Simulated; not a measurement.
# Mo4N2Pd3ErB, PBE: a self-consistent calculation at fixed positions

Program: an electronic-structure code (development build), plane waves with its own PAW datasets. The cell is a stack of two films. It was generated, and needn't be a real material.

## Input

Lengths are in Å, energies in eV and positions fractional. Keys for the starting density, mixing and convergence are left out.

```yaml
crystal:
  lattice:
    - [4.202977, -0.062692, 0.024238]
    - [-0.062692, 4.121542, -0.077165]
    - [0.053685, -0.170913, 9.584907]
  atoms:
    - { symbol: Mo, position: [0.672887, 0.903317, 0.36154] }
    - { symbol: Mo, position: [0.214956, 0.905854, 0.104903] }
    - { symbol: Mo, position: [0.700377, 0.405618, 0.142993] }
    - { symbol: Mo, position: [0.184743, 0.404822, 0.387202] }
    - { symbol: "N", position: [0.70387, 0.894876, 0.116486] }
    - { symbol: "N", position: [0.690478, 0.422749, 0.379529] }
    - { symbol: Pd, position: [0.75607, 0.190449, 0.646369] }
    - { symbol: Pd, position: [0.265173, 0.668731, 0.656629] }
    - { symbol: Pd, position: [0.24632, 0.198884, 0.868895] }
    - { symbol: Er, position: [0.764714, 0.68512, 0.868505] }
    - { symbol: B, position: [0.242067, 0.183282, 0.644127] }
kpoints:
  mp_grid: { grid: [4, 5, 2], shift: [0.0, 0.0, 0.0] }
magnetization:
  spin_polarized: false
scf:
  occupations: { method: fermi_dirac }
  lower_state_search: "off"
hamiltonian:
  pseudopotentials: { kind: paw }
  xc: pbe
basis:
  ecutwfc: 420
```

## Result

- Free energy: -53753.1850 eV per cell, -4886.6532 eV per atom (its zero depends on the PAW datasets)
- Energy extrapolated to zero smearing: -53752.8134 eV per cell
- Valence electrons: 145
- k-points at the start of the run: 22
- Spin: not polarised

Electrons near each atom are the smooth valence density's integral over a sphere (radii in Å: Mo 1.40, N 1.02, Pd 1.40, Er 1.40, B 1.15). The spheres may overlap, only waves up to 11 Å⁻¹ are summed, and the values aren't ionic charges.

| Atom | Electrons |
|---|---|
| Mo 1 | 12.72 |
| Mo 2 | 12.67 |
| Mo 3 | 12.80 |
| Mo 4 | 12.59 |
| N 5 | 5.05 |
| N 6 | 5.03 |
| Pd 7 | 17.50 |
| Pd 8 | 17.58 |
| Pd 9 | 17.46 |
| Er 10 | 20.16 |
| B 11 | 3.16 |

Long-wave Fourier components of the smooth valence density, as its integral over the cell times exp(-iG·r), in electrons:

| h k l | d, Å | Re | Im |
|---|---|---|---|
| 0 0 1 | 9.580 | 4.41 | 14.8 |
| 0 0 2 | 4.790 | -12.1 | 3.03 |
| 1 0 0 | 4.201 | -2.93 | 8.01 |
| 0 1 0 | 4.118 | -3.73 | 0.45 |
| 1 0 1 | 3.863 | 8.34 | 6.40 |
| 0 1 -1 | 3.834 | 5.83 | 10.1 |
| 1 0 -1 | 3.833 | -5.09 | -2.43 |
| 0 1 1 | 3.735 | 5.38 | 6.17 |
| 0 0 3 | 3.193 | 4.16 | -3.30 |
| 0 1 -2 | 3.180 | 3.49 | 7.05 |
| 1 0 2 | 3.175 | -1.29 | -1.88 |
| 1 0 -2 | 3.142 | 5.52 | -6.06 |
| 0 1 2 | 3.068 | 1.14 | -7.22 |
| 1 -1 0 | 2.986 | 3.28 | 0.76 |

This state isn't known to be the ground state.
